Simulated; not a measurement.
# Bi3TlO8, PBE: a self-consistent calculation at fixed positions

Program: an electronic-structure code (development build), plane waves with its own PAW datasets. The cell is a crystal's, with a point defect. It was generated, and needn't be a real material.

## Input

Lengths are in Å, energies in eV and positions fractional. Keys for the starting density, mixing and convergence are left out.

```yaml
crystal:
  lattice:
    - [-0.120348, 5.035879, -0.096849]
    - [6.200807, -2.66334, 0.042964]
    - [1.698206, 0.060181, -5.170369]
  atoms:
    - { symbol: Bi, position: [0.454996, 0.504357, 0.021993] }
    - { symbol: Bi, position: [0.038644, 0.499091, 0.5076] }
    - { symbol: Bi, position: [0.233006, 0.977693, 0.769599] }
    - { symbol: Tl, position: [0.708779, 0.005129, 0.268072] }
    - { symbol: O, position: [0.230975, 0.370076, 0.352712] }
    - { symbol: O, position: [0.859135, 0.623986, 0.17674] }
    - { symbol: O, position: [0.751178, 0.647969, 0.673085] }
    - { symbol: O, position: [0.122669, 0.371831, 0.832664] }
    - { symbol: O, position: [0.517697, 0.198013, 0.020542] }
    - { symbol: O, position: [0.326498, 0.810276, 0.469797] }
    - { symbol: O, position: [0.501924, 0.815852, 0.980968] }
    - { symbol: O, position: [0.68163, 0.187014, 0.501754] }
kpoints:
  mp_grid: { grid: [4, 3, 4], shift: [0.0, 0.0, 0.0] }
magnetization:
  spin_polarized: false
scf:
  occupations: { method: fermi_dirac }
  lower_state_search: "off"
hamiltonian:
  pseudopotentials: { kind: paw }
  xc: pbe
basis:
  ecutwfc: 420
```

## Result

- Free energy: -53158.0797 eV per cell, -4429.8400 eV per atom (its zero depends on the PAW datasets)
- Energy extrapolated to zero smearing: -53158.0778 eV per cell
- Valence electrons: 106
- k-points at the start of the run: 26
- Spin: not polarised

Electrons near each atom are the smooth valence density's integral over a sphere (radii in Å: Bi 1.40, Tl 1.40, O 0.95). The spheres may overlap, only waves up to 11 Å⁻¹ are summed, and the values aren't ionic charges.

| Atom | Electrons |
|---|---|
| Bi 1 | 13.56 |
| Bi 2 | 13.69 |
| Bi 3 | 12.59 |
| Tl 4 | 11.61 |
| O 5 | 5.94 |
| O 6 | 5.63 |
| O 7 | 5.58 |
| O 8 | 5.84 |
| O 9 | 5.63 |
| O 10 | 5.86 |
| O 11 | 5.73 |
| O 12 | 5.70 |

Long-wave Fourier components of the smooth valence density, as its integral over the cell times exp(-iG·r), in electrons:

| h k l | d, Å | Re | Im |
|---|---|---|---|
| 0 1 0 | 5.825 | -8.40 | 1.79 |
| 0 0 1 | 5.166 | -0.47 | -0.28 |
| 1 -1 0 | 4.716 | -10.2 | 5.45 |
| 0 1 1 | 4.659 | -1.87 | 2.71 |
| 1 0 0 | 4.524 | -8.63 | -5.73 |
| 1 0 1 | 3.703 | -6.11 | 3.75 |
| 1 -1 -1 | 3.652 | 6.99 | -4.36 |
| 0 1 -1 | 3.375 | 2.07 | -1.36 |
| 1 -1 1 | 3.336 | 30.8 | -0.42 |
| 1 0 -1 | 3.166 | -30.2 | -5.54 |
| 1 -2 0 | 3.162 | -15.9 | -7.52 |
| 1 -2 -1 | 3.027 | -24.3 | -4.17 |
| 1 1 0 | 2.992 | -12.7 | 2.46 |
| 0 2 1 | 2.967 | -2.68 | -0.36 |

This state isn't known to be the ground state.
